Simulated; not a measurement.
# ScPd3, a composed functional: a self-consistent calculation at fixed positions

Program: an electronic-structure code (development build), plane waves with its own PAW datasets. The cell is a known structure type with other elements put in, at an estimated volume. It was generated, and needn't be a real material.

## Input

Lengths are in Å, energies in eV and positions fractional. Keys for the starting density, mixing and convergence are left out.

```yaml
crystal:
  lattice:
    - [4.00648762, 0.0, 0.0]
    - [0.0, 4.00648762, 0.0]
    - [0.0, 0.0, 4.00648762]
  atoms:
    - { symbol: Sc, position: [0.0, 0.0, 0.0] }
    - { symbol: Pd, position: [0.0, 0.5, 0.5], spin: 1.0 }
    - { symbol: Pd, position: [0.5, 0.0, 0.5], spin: 1.0 }
    - { symbol: Pd, position: [0.5, 0.5, 0.0], spin: 1.0 }
kpoints:
  mp_grid: { grid: [3, 3, 3], shift: [0, 0, 0] }
magnetization:
  spin_polarized: true
scf:
  occupations: { method: fermi_dirac, width: 0.0821 }
hamiltonian:
  pseudopotentials: { kind: paw }
  xc:
    exchange: hjs_pbesol
    correlation: pbesol
    exx: { coeff: 0.332, omega: 0.229 }
basis:
  ecutwfc: 420
```

## Result

The hybrid ran on the mesh above. Its free energy and density were then corrected to a 5×5×5 mesh, by adding the change that a PBEsol run showed between the two meshes.

- Free energy: -22926.8120 eV per cell, -5731.7030 eV per atom (its zero depends on the PAW datasets)
- Valence electrons: 65
- k-points at the start of the run: 4
- Spin: collinear, with every site's spin moment under 0.01 μB

Electrons near each atom are the smooth valence density's integral over a sphere (radii in Å: Sc 1.40, Pd 1.40). The spheres may overlap, only waves up to 11 Å⁻¹ are summed, and the values aren't ionic charges.

| Atom | Electrons |
|---|---|
| Sc 1 | 9.49 |
| Pd 2 | 17.44 |
| Pd 3 | 17.44 |
| Pd 4 | 17.44 |

Long-wave Fourier components of the smooth valence density, as its integral over the cell times exp(-iG·r), in electrons:

| h k l | d, Å | Re | Im |
|---|---|---|---|
| 0 0 1 | 4.006 | -6.40 | 0.00 |
| 0 1 0 | 4.006 | -6.40 | 0.00 |
| 1 0 0 | 4.006 | -6.40 | 0.00 |
| 0 1 1 | 2.833 | -5.27 | 0.00 |
| 0 1 -1 | 2.833 | -5.27 | 0.00 |
| 1 0 1 | 2.833 | -5.27 | 0.00 |
| 1 0 -1 | 2.833 | -5.27 | 0.00 |
| 1 1 0 | 2.833 | -5.27 | 0.00 |
| 1 -1 0 | 2.833 | -5.27 | 0.00 |
| 1 1 1 | 2.313 | 31.8 | 0.00 |
| 1 1 -1 | 2.313 | 31.8 | 0.00 |
| 1 -1 1 | 2.313 | 31.8 | 0.00 |
| 1 -1 -1 | 2.313 | 31.8 | 0.00 |
| 0 0 2 | 2.003 | 26.3 | 0.00 |

This state isn't known to be the ground state.
